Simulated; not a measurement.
# CsP3Zn4, r2SCAN: a self-consistent calculation at fixed positions

Program: an electronic-structure code (development build), plane waves with its own PAW datasets. The cell is a known structure type with other elements put in, at an estimated volume, with no exact symmetry. It was generated, and needn't be a real material.

## Input

Lengths are in Å, energies in eV and positions fractional. Keys for the starting density, mixing and convergence are left out.

```yaml
crystal:
  lattice:
    - [3.96188117, -0.01077528, -0.08925593]
    - [-0.01077528, 3.87087856, 0.01699482]
    - [-0.22574721, 0.04298387, 10.39091883]
  atoms:
    - { symbol: Cs, position: [0.996772, 0.998918, 0.494844] }
    - { symbol: P, position: [0.496299, 0.483522, 0.279113] }
    - { symbol: P, position: [0.465404, 0.490649, 0.731054] }
    - { symbol: P, position: [0.014355, 0.008728, 0.999349] }
    - { symbol: Zn, position: [0.974075, 0.50528, 0.151789] }
    - { symbol: Zn, position: [0.490664, 0.005263, 0.15418] }
    - { symbol: Zn, position: [0.981298, 0.503911, 0.839345] }
    - { symbol: Zn, position: [0.491849, 0.011118, 0.834567] }
kpoints:
  mp_grid: { grid: [5, 5, 2], shift: [0.5, 0.0, 0.5] }
magnetization:
  spin_polarized: false
scf:
  occupations: { method: fermi_dirac }
  lower_state_search: "off"
hamiltonian:
  pseudopotentials: { kind: paw }
  xc: r2scan
basis:
  ecutwfc: 500
```

## Result

- Free energy: -21268.8270 eV per cell, -2658.6034 eV per atom (its zero depends on the PAW datasets)
- Energy extrapolated to zero smearing: -21268.8260 eV per cell
- Valence electrons: 72
- k-points at the start of the run: 25
- Spin: not polarised

Electrons near each atom are the smooth valence density's integral over a sphere (radii in Å: Cs 1.40, P 1.39, Zn 1.40). The spheres may overlap, only waves up to 11 Å⁻¹ are summed, and the values aren't ionic charges.

| Atom | Electrons |
|---|---|
| Cs 1 | 6.70 |
| P 2 | 4.70 |
| P 3 | 4.94 |
| P 4 | 4.77 |
| Zn 5 | 11.47 |
| Zn 6 | 11.54 |
| Zn 7 | 11.58 |
| Zn 8 | 11.65 |

Long-wave Fourier components of the smooth valence density, as its integral over the cell times exp(-iG·r), in electrons:

| h k l | d, Å | Re | Im |
|---|---|---|---|
| 0 0 1 | 10.383 | 20.4 | 0.57 |
| 0 0 2 | 5.191 | -14.2 | -0.21 |
| 1 0 0 | 3.959 | 1.44 | 0.75 |
| 0 1 0 | 3.871 | 1.50 | -1.02 |
| 1 0 -1 | 3.755 | -1.34 | 0.78 |
| 1 0 1 | 3.646 | 0.29 | 0.53 |
| 0 1 1 | 3.637 | -0.86 | -0.43 |
| 0 1 -1 | 3.617 | -1.36 | -0.18 |
| 0 0 3 | 3.461 | -34.8 | -3.90 |
| 1 0 -2 | 3.217 | 10.1 | -0.32 |
| 0 1 2 | 3.116 | 8.65 | 0.26 |
| 0 1 -2 | 3.091 | 7.73 | 0.61 |
| 1 0 2 | 3.083 | 9.69 | 0.01 |
| 1 -1 0 | 2.775 | -24.9 | -4.36 |

This state isn't known to be the ground state.
